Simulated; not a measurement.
# Si4COCl6, PBE: a self-consistent calculation at fixed positions

Program: an electronic-structure code (development build), plane waves with its own PAW datasets. The cell is disordered. It was generated, and needn't be a real material.

## Input

Lengths are in Å, energies in eV and positions fractional. Keys for the starting density, mixing and convergence are left out.

```yaml
crystal:
  lattice:
    - [8.212533, -1.619693, -0.444276]
    - [0.119565, 6.860069, 0.421619]
    - [-0.311252, 1.000278, 5.919079]
  atoms:
    - { symbol: Si, position: [0.909547, 0.88241, 0.867522] }
    - { symbol: Si, position: [0.775173, 0.416182, 0.840807] }
    - { symbol: Si, position: [0.341854, 0.104893, 0.939561] }
    - { symbol: Si, position: [0.743357, 0.129466, 0.388139] }
    - { symbol: C, position: [0.336364, 0.66459, 0.055978] }
    - { symbol: O, position: [0.575642, 0.934766, 0.779138] }
    - { symbol: Cl, position: [0.670356, 0.701975, 0.252633] }
    - { symbol: Cl, position: [0.394807, 0.212254, 0.42225] }
    - { symbol: Cl, position: [0.158293, 0.814725, 0.555119] }
    - { symbol: Cl, position: [0.061099, 0.220336, 0.147587] }
    - { symbol: Cl, position: [0.440732, 0.568774, 0.661223] }
    - { symbol: Cl, position: [0.071799, 0.340458, 0.614958] }
kpoints:
  mp_grid: { grid: [3, 3, 3], shift: [0.0, 0.5, 0.0] }
magnetization:
  spin_polarized: false
scf:
  occupations: { method: cold, width: 0.0293 }
  lower_state_search: "off"
hamiltonian:
  pseudopotentials: { kind: paw }
  xc: pbe
basis:
  ecutwfc: 420
```

## Result

- Free energy: -9821.2052 eV per cell, -818.4338 eV per atom (its zero depends on the PAW datasets)
- Energy extrapolated to zero smearing: -9821.2053 eV per cell
- Valence electrons: 68
- k-points at the start of the run: 14
- Spin: not polarised

Electrons near each atom are the smooth valence density's integral over a sphere (radii in Å: Si 1.40, C 1.06, O 0.95, Cl 1.28). The spheres may overlap, only waves up to 11 Å⁻¹ are summed, and the values aren't ionic charges.

| Atom | Electrons |
|---|---|
| Si 1 | 2.36 |
| Si 2 | 2.36 |
| Si 3 | 2.31 |
| Si 4 | 2.35 |
| C 5 | 2.77 |
| O 6 | 5.21 |
| Cl 7 | 6.00 |
| Cl 8 | 6.02 |
| Cl 9 | 6.01 |
| Cl 10 | 6.03 |
| Cl 11 | 5.94 |
| Cl 12 | 6.02 |

Long-wave Fourier components of the smooth valence density, as its integral over the cell times exp(-iG·r), in electrons:

| h k l | d, Å | Re | Im |
|---|---|---|---|
| 1 0 0 | 8.207 | -4.62 | -6.32 |
| 0 1 0 | 6.617 | 1.68 | -1.13 |
| 0 0 1 | 5.827 | -7.19 | 5.34 |
| 1 -1 0 | 5.589 | 5.40 | 9.83 |
| 1 0 -1 | 4.990 | -1.37 | 7.81 |
| 0 1 1 | 4.905 | -1.92 | 1.68 |
| 1 1 0 | 4.803 | -4.51 | -6.74 |
| 1 -1 -1 | 4.631 | 3.92 | 12.6 |
| 1 0 1 | 4.544 | 3.22 | 2.84 |
| 2 0 0 | 4.103 | 5.15 | -6.03 |
| 0 1 -1 | 3.984 | 5.53 | 1.73 |
| 1 1 1 | 3.886 | -4.50 | -2.92 |
| 2 -1 0 | 3.756 | -4.30 | 2.43 |
| 1 -1 1 | 3.620 | -2.69 | -2.92 |

This state isn't known to be the ground state.
